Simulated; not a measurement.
# CoSc3C4, r2SCAN +U: a self-consistent calculation at fixed positions

Program: an electronic-structure code (development build), plane waves with its own PAW datasets. The cell matches entry 2300492 of the Crystallography Open Database, at 0.996 times its volume per atom.

## Input

Lengths are in Å, energies in eV and positions fractional. Keys for the starting density, mixing and convergence are left out.

```yaml
crystal:
  lattice:
    - [0.0, 4.371356, 0.0]
    - [3.393618, 0.0, 0.0]
    - [1.696809, 2.185678, -5.993761]
  atoms:
    - { symbol: Co, position: [0.0, 0.5, 0.0] }
    - { symbol: Sc, position: [0.5, 0.0, 0.0] }
    - { symbol: Sc, position: [0.81198, 0.81198, 0.37604] }
    - { symbol: Sc, position: [0.18802, 0.18802, 0.62396] }
    - { symbol: C, position: [0.45857, 0.6248, 0.7504] }
    - { symbol: C, position: [0.79103, 0.6248, 0.7504] }
    - { symbol: C, position: [0.54143, 0.3752, 0.2496] }
    - { symbol: C, position: [0.20897, 0.3752, 0.2496] }
kpoints:
  mp_grid: { grid: [5, 6, 3], shift: [0.0, 0.0, 0.0] }
magnetization:
  spin_polarized: false
scf:
  occupations: { method: tetrahedron }
  lower_state_search: "off"
hamiltonian:
  pseudopotentials: { kind: paw }
  xc: r2scan
  hubbard:
    projectors: all-electron-ortho-atomic
    sites: [{ species: Co, l: d, u_eff: 3.96 }]
basis:
  ecutwfc: 500
```

## Result

- Free energy: -12561.3545 eV per cell, -1570.1693 eV per atom (its zero depends on the PAW datasets)
- Valence electrons: 66
- k-points at the start of the run: 46
- Spin: not polarised

Electrons near each atom are the smooth valence density's integral over a sphere (radii in Å: Co 1.39, Sc 1.40, C 1.06). The spheres may overlap, only waves up to 11 Å⁻¹ are summed, and the values aren't ionic charges.

| Atom | Electrons |
|---|---|
| Co 1 | 17.28 |
| Sc 2 | 9.93 |
| Sc 3 | 9.82 |
| Sc 4 | 9.82 |
| C 5 | 4.15 |
| C 6 | 4.15 |
| C 7 | 4.15 |
| C 8 | 4.15 |

Eigenvalues of the Hubbard occupation matrices (for one spin):

- Co 1 3d: 0.45 0.83 0.84 0.86 0.95

Long-wave Fourier components of the smooth valence density, as its integral over the cell times exp(-iG·r), in electrons:

| h k l | d, Å | Re | Im |
|---|---|---|---|
| 0 0 1 | 5.994 | 11.8 | 0.00 |
| 1 0 0 | 4.107 | 8.29 | 0.00 |
| 1 0 1 | 4.107 | 8.29 | 0.00 |
| 0 1 0 | 3.265 | -8.54 | 0.00 |
| 0 1 1 | 3.265 | -8.54 | 0.00 |
| 0 0 2 | 2.997 | 9.75 | 0.00 |
| 1 0 2 | 2.949 | -1.94 | 0.00 |
| 1 0 -1 | 2.949 | -1.94 | 0.00 |
| 1 1 1 | 2.681 | -1.92 | 0.00 |
| 1 -1 0 | 2.681 | -1.92 | 0.00 |
| 0 1 2 | 2.587 | -10.4 | 0.00 |
| 0 1 -1 | 2.587 | -10.4 | 0.00 |
| 1 1 0 | 2.447 | -23.9 | 0.00 |
| 1 1 2 | 2.447 | -23.9 | 0.00 |

This state isn't known to be the ground state.
